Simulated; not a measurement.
# ClH2Y2, PBE: a self-consistent calculation at fixed positions

Program: an electronic-structure code (development build), plane waves with its own PAW datasets. The cell is a crystal's, with a point defect. It was generated, and needn't be a real material.

## Input

Lengths are in Å, energies in eV and positions fractional. Keys for the starting density, mixing and convergence are left out.

```yaml
crystal:
  lattice:
    - [2.01401, 3.4384, -0.020161]
    - [-1.978698, 3.418012, 0.020403]
    - [-0.066548, 0.000229, 6.498496]
  atoms:
    - { symbol: Cl, position: [0.323248, 0.347371, 0.620058] }
    - { symbol: H, position: [0.687503, 0.65264, 0.375243] }
    - { symbol: "Y", position: [0.345917, 0.334826, 0.229441] }
    - { symbol: "Y", position: [0.649007, 0.672413, 0.767198] }
    - { symbol: H, position: [0.979559, 0.003552, 0.006736] }
kpoints:
  mp_grid: { grid: [5, 5, 3], shift: [0.5, 0.5, 0.5] }
magnetization:
  spin_polarized: false
scf:
  occupations: { method: fermi_dirac }
  lower_state_search: "off"
hamiltonian:
  pseudopotentials: { kind: paw }
  xc: pbe
basis:
  ecutwfc: 420
```

## Result

- Free energy: -8810.9751 eV per cell, -1762.1950 eV per atom (its zero depends on the PAW datasets)
- Energy extrapolated to zero smearing: -8810.9206 eV per cell
- Valence electrons: 31
- k-points at the start of the run: 38
- Spin: not polarised

Electrons near each atom are the smooth valence density's integral over a sphere (radii in Å: Cl 1.28, H 0.66, Y 1.40). The spheres may overlap, only waves up to 11 Å⁻¹ are summed, and the values aren't ionic charges.

| Atom | Electrons |
|---|---|
| Cl 1 | 6.54 |
| H 2 | 0.62 |
| Y 3 | 8.83 |
| Y 4 | 9.08 |
| H 5 | 0.56 |

Long-wave Fourier components of the smooth valence density, as its integral over the cell times exp(-iG·r), in electrons:

| h k l | d, Å | Re | Im |
|---|---|---|---|
| 0 0 1 | 6.497 | -1.92 | 3.39 |
| 1 0 0 | 3.465 | -8.51 | -2.91 |
| 0 1 0 | 3.434 | -7.99 | -2.52 |
| 1 1 0 | 3.428 | -6.81 | 2.96 |
| 0 0 2 | 3.249 | -10.1 | -3.39 |
| 1 0 -1 | 3.080 | 7.32 | 3.01 |
| 0 1 1 | 3.059 | -4.95 | 0.67 |
| 1 0 1 | 3.035 | -4.61 | 0.76 |
| 1 1 1 | 3.032 | 8.58 | -2.67 |
| 1 1 -1 | 3.032 | -5.27 | -0.66 |
| 0 1 -1 | 3.014 | 8.56 | 2.54 |
| 1 0 -2 | 2.391 | 8.98 | -0.92 |
| 0 1 2 | 2.381 | 0.28 | 0.84 |
| 1 1 2 | 2.358 | 7.73 | 1.03 |

This state isn't known to be the ground state.
